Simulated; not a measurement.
# TbCr, PBE: a self-consistent calculation at fixed positions

Program: an electronic-structure code (development build), plane waves with its own PAW datasets. The cell is a known structure type with other elements put in, at an estimated volume. It was generated, and needn't be a real material.

## Input

Lengths are in Å, energies in eV and positions fractional. Keys for the starting density, mixing and convergence are left out.

```yaml
crystal:
  lattice:
    - [3.416209, 0.0, 0.0]
    - [0.0, 3.416209, 0.0]
    - [0.0, 0.0, 3.416209]
  atoms:
    - { symbol: Tb, position: [0.0, 0.0, 0.0], spin: 3.59, spin_axis: [0.0, 0.0, 1.0] }
    - { symbol: Cr, position: [0.5, 0.5, 0.5], spin: 1.8, spin_axis: [0.42346, 0.0, -0.90592] }
kpoints:
  mp_grid: { grid: [5, 5, 5], shift: [0.5, 0.5, 0.5] }
magnetization:
  noncollinear: true
  spin_orbit: false
scf:
  occupations: { method: fermi_dirac }
hamiltonian:
  pseudopotentials: { kind: paw }
  xc: pbe
basis:
  ecutwfc: 420
```

## Result

The moments were held by a constraint that the input above leaves out: spin_locking {"lock_directions": true}.

- Free energy: -13320.5569 eV per cell, -6660.2784 eV per atom (its zero depends on the PAW datasets)
- Energy extrapolated to zero smearing: -13320.4381 eV per cell
- Valence electrons: 33
- k-points at the start of the run: 10
- Spin: spinor wavefunctions
- Total spin moment of the cell: about (1.2, 0.0, 3.6) μB

Electrons near each atom are the smooth valence density's integral over a sphere (radii in Å: Tb 1.40, Cr 1.40). The spheres may overlap, only waves up to 11 Å⁻¹ are summed, and the values aren't ionic charges. The spin moments are the program's own, under a smooth weight round each atom that overlaps its neighbours', so an atom can show some of a neighbour's spin and they needn't add up to the total.

| Atom | Electrons | Spin moment (x, y, z), μB |
|---|---|---|
| Tb 1 | 16.96 | 0.01, 0.00, 5.77 |
| Cr 2 | 13.19 | 1.00, 0.00, -2.13 |

Long-wave Fourier components of the smooth valence density, as its integral over the cell times exp(-iG·r), in electrons:

| h k l | d, Å | Re | Im |
|---|---|---|---|
| 0 0 1 | 3.416 | 2.48 | 0.00 |
| 0 1 0 | 3.416 | 2.48 | 0.00 |
| 1 0 0 | 3.416 | 2.48 | 0.00 |
| 0 1 1 | 2.416 | 17.4 | 0.00 |
| 0 1 -1 | 2.416 | 17.4 | 0.00 |
| 1 0 1 | 2.416 | 17.4 | 0.00 |
| 1 0 -1 | 2.416 | 17.4 | 0.00 |
| 1 1 0 | 2.416 | 17.4 | 0.00 |
| 1 -1 0 | 2.416 | 17.4 | 0.00 |
| 1 1 1 | 1.972 | 1.00 | 0.00 |
| 1 1 -1 | 1.972 | 1.00 | 0.00 |
| 1 -1 1 | 1.972 | 1.00 | 0.00 |
| 1 -1 -1 | 1.972 | 1.00 | 0.00 |
| 0 0 2 | 1.708 | 11.4 | 0.00 |

An open f shell has many self-consistent states, and a run often ends in a higher one.
